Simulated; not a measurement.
# Ba2F12Cr2, r2SCAN: a self-consistent calculation at fixed positions

Program: an electronic-structure code (development build), plane waves with its own PAW datasets. The cell is a stack of two films. It was generated, and needn't be a real material.

## Input

Lengths are in Å, energies in eV and positions fractional. Keys for the starting density, mixing and convergence are left out.

```yaml
crystal:
  lattice:
    - [4.73248, -0.023925, -0.008314]
    - [-0.684621, 4.782966, 0.005493]
    - [-0.017606, 0.009264, 10.015903]
  atoms:
    - { symbol: Ba, position: [0.72643, 0.754028, 0.32045] }
    - { symbol: F, position: [0.161126, 0.529728, 0.208521] }
    - { symbol: F, position: [0.507246, 0.196636, 0.203602] }
    - { symbol: F, position: [0.567098, 0.624998, 0.040086] }
    - { symbol: F, position: [0.277314, 0.94691, 0.424933] }
    - { symbol: F, position: [0.0261, 0.061221, 0.133871] }
    - { symbol: F, position: [0.918583, 0.314336, 0.430877] }
    - { symbol: Cr, position: [0.286767, 0.324823, 0.084185] }
    - { symbol: Ba, position: [0.021171, 0.159493, 0.814667] }
    - { symbol: F, position: [0.898005, 0.020542, 0.539812] }
    - { symbol: F, position: [0.476598, 0.981827, 0.706824] }
    - { symbol: F, position: [0.827253, 0.603035, 0.694456] }
    - { symbol: F, position: [0.329324, 0.467228, 0.640776] }
    - { symbol: F, position: [0.237909, 0.718864, 0.921821] }
    - { symbol: F, position: [0.597443, 0.399042, 0.928079] }
    - { symbol: Cr, position: [0.590612, 0.732767, 0.582994] }
kpoints:
  mp_grid: { grid: [4, 4, 2], shift: [0.0, 0.0, 0.0] }
magnetization:
  spin_polarized: false
scf:
  occupations: { method: fermi_dirac, width: 0.0523 }
  lower_state_search: "off"
hamiltonian:
  pseudopotentials: { kind: paw }
  xc: r2scan
basis:
  ecutwfc: 500
```

## Result

- Free energy: -28412.3521 eV per cell, -1775.7720 eV per atom (its zero depends on the PAW datasets)
- Energy extrapolated to zero smearing: -28412.2447 eV per cell
- Valence electrons: 132
- k-points at the start of the run: 20
- Spin: not polarised

Electrons near each atom are the smooth valence density's integral over a sphere (radii in Å: Ba 1.40, F 0.96, Cr 1.40). The spheres may overlap, only waves up to 11 Å⁻¹ are summed, and the values aren't ionic charges.

| Atom | Electrons |
|---|---|
| Ba 1 | 7.38 |
| F 2 | 6.76 |
| F 3 | 6.75 |
| F 4 | 6.75 |
| F 5 | 6.66 |
| F 6 | 6.77 |
| F 7 | 6.64 |
| Cr 8 | 15.10 |
| Ba 9 | 7.33 |
| F 10 | 6.69 |
| F 11 | 6.72 |
| F 12 | 6.77 |
| F 13 | 6.74 |
| F 14 | 6.68 |
| F 15 | 6.72 |
| Cr 16 | 14.58 |

Long-wave Fourier components of the smooth valence density, as its integral over the cell times exp(-iG·r), in electrons:

| h k l | d, Å | Re | Im |
|---|---|---|---|
| 0 0 1 | 10.016 | -0.78 | 0.31 |
| 0 0 2 | 5.008 | 6.44 | -22.7 |
| 0 1 0 | 4.779 | -7.16 | 0.71 |
| 1 0 0 | 4.681 | -11.0 | -6.47 |
| 0 1 1 | 4.316 | -26.4 | -16.1 |
| 0 1 -1 | 4.311 | -2.21 | -14.0 |
| 1 0 -1 | 4.246 | 4.32 | -11.6 |
| 1 0 1 | 4.236 | -13.2 | -23.7 |
| 1 -1 0 | 3.620 | 19.9 | 12.8 |
| 0 1 2 | 3.461 | -3.11 | 8.93 |
| 0 1 -2 | 3.454 | -1.07 | -2.97 |
| 1 0 -2 | 3.425 | 1.09 | -11.8 |
| 1 0 2 | 3.414 | -7.53 | 11.7 |
| 1 -1 -1 | 3.409 | 9.76 | -6.76 |

This state isn't known to be the ground state.
